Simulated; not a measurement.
# O6Sr5LaB2P2, r2SCAN: a self-consistent calculation at fixed positions

Program: an electronic-structure code (development build), plane waves with its own PAW datasets. The cell is a crystal's, with a point defect. It was generated, and needn't be a real material.

## Input

Lengths are in Å, energies in eV and positions fractional. Keys for the starting density, mixing and convergence are left out.

```yaml
crystal:
  lattice:
    - [5.260476, 0.158609, 0.02472]
    - [-2.492878, 4.550234, -0.00305]
    - [0.059724, 0.025972, 12.511932]
  atoms:
    - { symbol: O, position: [0.531482, 0.065262, 0.266511] }
    - { symbol: O, position: [0.471557, 0.487806, 0.748771] }
    - { symbol: O, position: [0.004612, 0.460867, 0.255459] }
    - { symbol: O, position: [0.507211, 0.979904, 0.749887] }
    - { symbol: O, position: [0.474776, 0.456381, 0.24682] }
    - { symbol: O, position: [0.988072, 0.513967, 0.75113] }
    - { symbol: Sr, position: [0.974861, 0.954004, 0.2478] }
    - { symbol: Sr, position: [0.048823, 0.031489, 0.761596] }
    - { symbol: Sr, position: [0.308676, 0.648286, 0.095295] }
    - { symbol: Sr, position: [0.656152, 0.306673, 0.597311] }
    - { symbol: Sr, position: [0.283552, 0.65998, 0.402255] }
    - { symbol: La, position: [0.686245, 0.320287, 0.899302] }
    - { symbol: B, position: [0.380109, 0.693491, 0.764814] }
    - { symbol: B, position: [0.643926, 0.361577, 0.242351] }
    - { symbol: P, position: [0.970534, 0.984077, 0.99251] }
    - { symbol: P, position: [0.994805, 0.024299, 0.4908] }
kpoints:
  mp_grid: { grid: [4, 4, 2], shift: [0.0, 0.0, 0.5] }
magnetization:
  spin_polarized: false
scf:
  occupations: { method: fermi_dirac }
  lower_state_search: "off"
hamiltonian:
  pseudopotentials: { kind: paw }
  xc: r2scan
total_charge: 1
basis:
  ecutwfc: 500
```

## Result

- Free energy: -29311.5565 eV per cell, -1831.9723 eV per atom (its zero depends on the PAW datasets)
- Energy extrapolated to zero smearing: -29311.5149 eV per cell
- Valence electrons: 112
- k-points at the start of the run: 16
- Spin: not polarised

Electrons near each atom are the smooth valence density's integral over a sphere (radii in Å: O 0.95, Sr 1.40, La 1.40, B 1.15, P 1.39). The spheres may overlap, only waves up to 11 Å⁻¹ are summed, and the values aren't ionic charges.

| Atom | Electrons |
|---|---|
| O 1 | 5.84 |
| O 2 | 5.90 |
| O 3 | 5.70 |
| O 4 | 5.94 |
| O 5 | 6.06 |
| O 6 | 5.67 |
| Sr 7 | 8.07 |
| Sr 8 | 8.12 |
| Sr 9 | 8.02 |
| Sr 10 | 8.03 |
| Sr 11 | 8.08 |
| La 12 | 8.15 |
| B 13 | 4.49 |
| B 14 | 5.26 |
| P 15 | 4.43 |
| P 16 | 4.35 |

Long-wave Fourier components of the smooth valence density, as its integral over the cell times exp(-iG·r), in electrons:

| h k l | d, Å | Re | Im |
|---|---|---|---|
| 0 0 1 | 12.511 | 0.92 | 0.54 |
| 0 0 2 | 6.256 | -35.7 | 3.91 |
| 1 0 0 | 4.689 | -2.93 | -1.39 |
| 0 1 0 | 4.623 | -5.46 | -4.78 |
| 1 -1 0 | 4.455 | -8.02 | -0.42 |
| 1 0 1 | 4.406 | -7.06 | -1.11 |
| 1 0 -1 | 4.377 | 8.60 | 2.61 |
| 0 1 1 | 4.342 | 6.80 | 3.24 |
| 0 1 -1 | 4.332 | -8.16 | -0.65 |
| 1 -1 1 | 4.205 | 8.97 | 0.69 |
| 1 -1 -1 | 4.189 | -5.17 | 1.43 |
| 0 0 3 | 4.170 | -0.61 | -0.21 |
| 1 0 2 | 3.771 | 3.64 | 3.36 |
| 1 0 -2 | 3.734 | 2.94 | -1.82 |

This state isn't known to be the ground state.
